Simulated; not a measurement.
# Si4Ni4Ce2, PBE +U: a self-consistent calculation at fixed positions

Program: an electronic-structure code (development build), plane waves with its own PAW datasets. The cell matches entry 1540265 of the Crystallography Open Database, at 0.960 times its volume per atom.

## Input

Lengths are in Å, energies in eV and positions fractional. Keys for the starting density, mixing and convergence are left out.

```yaml
crystal:
  lattice:
    - [-1.99028707, 1.99028707, 4.72539036]
    - [1.99028707, -1.99028707, 4.72539036]
    - [3.98057414, 3.98057414, -9.45078073]
  atoms:
    - { symbol: Si, position: [0.371, 0.371, 0.0] }
    - { symbol: Si, position: [0.371, 0.371, 0.5] }
    - { symbol: Si, position: [0.629, 0.629, 0.0] }
    - { symbol: Si, position: [0.629, 0.629, 0.5] }
    - { symbol: Ni, position: [0.75, 0.25, 0.25], spin: 2.0 }
    - { symbol: Ni, position: [0.75, 0.25, 0.75], spin: -2.0 }
    - { symbol: Ni, position: [0.25, 0.75, 0.25], spin: 2.0 }
    - { symbol: Ni, position: [0.25, 0.75, 0.75], spin: -2.0 }
    - { symbol: Ce, position: [0.0, 0.0, 0.0], spin: 1.0 }
    - { symbol: Ce, position: [0.0, 0.0, 0.5], spin: -1.0 }
kpoints:
  mp_grid: { grid: [5, 5, 3], shift: [0.5, 0.5, 0.0] }
magnetization:
  spin_polarized: true
scf:
  occupations: { method: fermi_dirac }
hamiltonian:
  pseudopotentials: { kind: paw }
  xc: pbe
  hubbard:
    projectors: all-electron-ortho-atomic
    sites: [{ species: Ni, l: d, u: 5.52, j: 0.95 }]
basis:
  ecutwfc: 420
```

## Result

- Free energy: -39052.7572 eV per cell, -3905.2757 eV per atom (its zero depends on the PAW datasets)
- Energy extrapolated to zero smearing: -39052.5779 eV per cell
- Valence electrons: 112
- k-points at the start of the run: 24
- Spin: collinear, with every site's spin moment under 0.01 μB

Electrons near each atom are the smooth valence density's integral over a sphere (radii in Å: Si 1.40, Ni 1.38, Ce 1.40). The spheres may overlap, only waves up to 11 Å⁻¹ are summed, and the values aren't ionic charges.

| Atom | Electrons |
|---|---|
| Si 1 | 3.76 |
| Si 2 | 3.76 |
| Si 3 | 3.76 |
| Si 4 | 3.76 |
| Ni 5 | 18.13 |
| Ni 6 | 18.13 |
| Ni 7 | 18.13 |
| Ni 8 | 18.13 |
| Ce 9 | 9.39 |
| Ce 10 | 9.39 |

Long-wave Fourier components of the smooth valence density, as its integral over the cell times exp(-iG·r), in electrons:

| h k l | d, Å | Re | Im |
|---|---|---|---|
| 1 1 -2 | 4.725 | -48.6 | 0.00 |
| 0 1 -2 | 3.668 | 7.45 | 0.00 |
| 1 0 0 | 3.668 | 7.45 | 0.00 |
| 0 1 0 | 3.668 | 7.45 | 0.00 |
| 1 0 -2 | 3.668 | 7.45 | 0.00 |
| 0 0 2 | 2.815 | -41.7 | 0.00 |
| 1 -1 0 | 2.815 | -41.7 | 0.00 |
| 1 2 -2 | 2.470 | 7.52 | 0.00 |
| 1 2 -4 | 2.470 | 7.51 | 0.00 |
| 2 1 -2 | 2.470 | 7.52 | 0.00 |
| 2 1 -4 | 2.470 | 7.51 | 0.00 |
| 0 2 -2 | 2.418 | 54.0 | 0.00 |
| 1 1 0 | 2.418 | 54.0 | 0.00 |
| 1 1 -4 | 2.418 | 54.0 | 0.00 |

This state isn't known to be the ground state. An open f shell has many self-consistent states, and a run often ends in a higher one.
